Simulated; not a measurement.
# In8Pt2Yb2, PBE: a self-consistent calculation at fixed positions

Program: an electronic-structure code (development build), plane waves with its own PAW datasets. The cell is disordered. It was generated, and needn't be a real material.

## Input

Lengths are in Å, energies in eV and positions fractional. Keys for the starting density, mixing and convergence are left out.

```yaml
crystal:
  lattice:
    - [6.111246, 1.017657, -0.772424]
    - [0.50349, 6.621561, 0.387217]
    - [0.908255, -0.378139, 7.070088]
  atoms:
    - { symbol: In, position: [0.923052, 0.0028, 0.651606] }
    - { symbol: In, position: [0.923406, 0.659618, 0.440591] }
    - { symbol: Pt, position: [0.096062, 0.689869, 0.905717] }
    - { symbol: Pt, position: [0.327866, 0.730453, 0.582609] }
    - { symbol: In, position: [0.784092, 0.443577, 0.148255] }
    - { symbol: In, position: [0.663178, 0.379709, 0.522688] }
    - { symbol: In, position: [0.080644, 0.086406, 0.022322] }
    - { symbol: In, position: [0.434499, 0.82077, 0.215955] }
    - { symbol: Yb, position: [0.225112, 0.303806, 0.673156] }
    - { symbol: Yb, position: [0.305395, 0.395671, 0.218757] }
    - { symbol: In, position: [0.627616, 0.154424, 0.935318] }
    - { symbol: In, position: [0.643085, 0.737817, 0.858864] }
kpoints:
  mp_grid: { grid: [3, 3, 3], shift: [0.0, 0.0, 0.5] }
magnetization:
  spin_polarized: false
scf:
  occupations: { method: fermi_dirac }
  lower_state_search: "off"
hamiltonian:
  pseudopotentials: { kind: paw }
  xc: pbe
basis:
  ecutwfc: 420
```

## Result

- Free energy: -97418.6649 eV per cell, -8118.2221 eV per atom (its zero depends on the PAW datasets)
- Energy extrapolated to zero smearing: -97418.4851 eV per cell
- Valence electrons: 188
- k-points at the start of the run: 14
- Spin: not polarised

Electrons near each atom are the smooth valence density's integral over a sphere (radii in Å: In 1.40, Pt 1.40, Yb 1.40). The spheres may overlap, only waves up to 11 Å⁻¹ are summed, and the values aren't ionic charges.

| Atom | Electrons |
|---|---|
| In 1 | 11.68 |
| In 2 | 11.59 |
| Pt 3 | 16.94 |
| Pt 4 | 16.94 |
| In 5 | 11.68 |
| In 6 | 11.62 |
| In 7 | 11.63 |
| In 8 | 11.51 |
| Yb 9 | 22.08 |
| Yb 10 | 22.12 |
| In 11 | 11.65 |
| In 12 | 11.55 |

Long-wave Fourier components of the smooth valence density, as its integral over the cell times exp(-iG·r), in electrons:

| h k l | d, Å | Re | Im |
|---|---|---|---|
| 0 0 1 | 7.137 | 3.29 | 13.4 |
| 0 1 0 | 6.474 | -25.8 | 1.20 |
| 1 0 0 | 6.077 | 2.78 | -26.7 |
| 1 1 0 | 5.045 | 2.16 | 12.9 |
| 0 1 1 | 4.835 | 7.39 | 16.4 |
| 0 1 -1 | 4.756 | 17.1 | -21.5 |
| 1 0 -1 | 4.651 | 1.39 | -8.48 |
| 1 0 1 | 4.604 | 3.39 | 20.3 |
| 1 1 1 | 4.128 | -12.8 | 3.79 |
| 1 1 -1 | 4.112 | 3.54 | -0.52 |
| 1 -1 0 | 3.997 | 11.5 | 7.77 |
| 0 0 2 | 3.568 | -1.70 | -25.1 |
| 1 -1 -1 | 3.513 | 1.68 | -6.80 |
| 1 -1 1 | 3.462 | -11.3 | 4.15 |

This state isn't known to be the ground state.
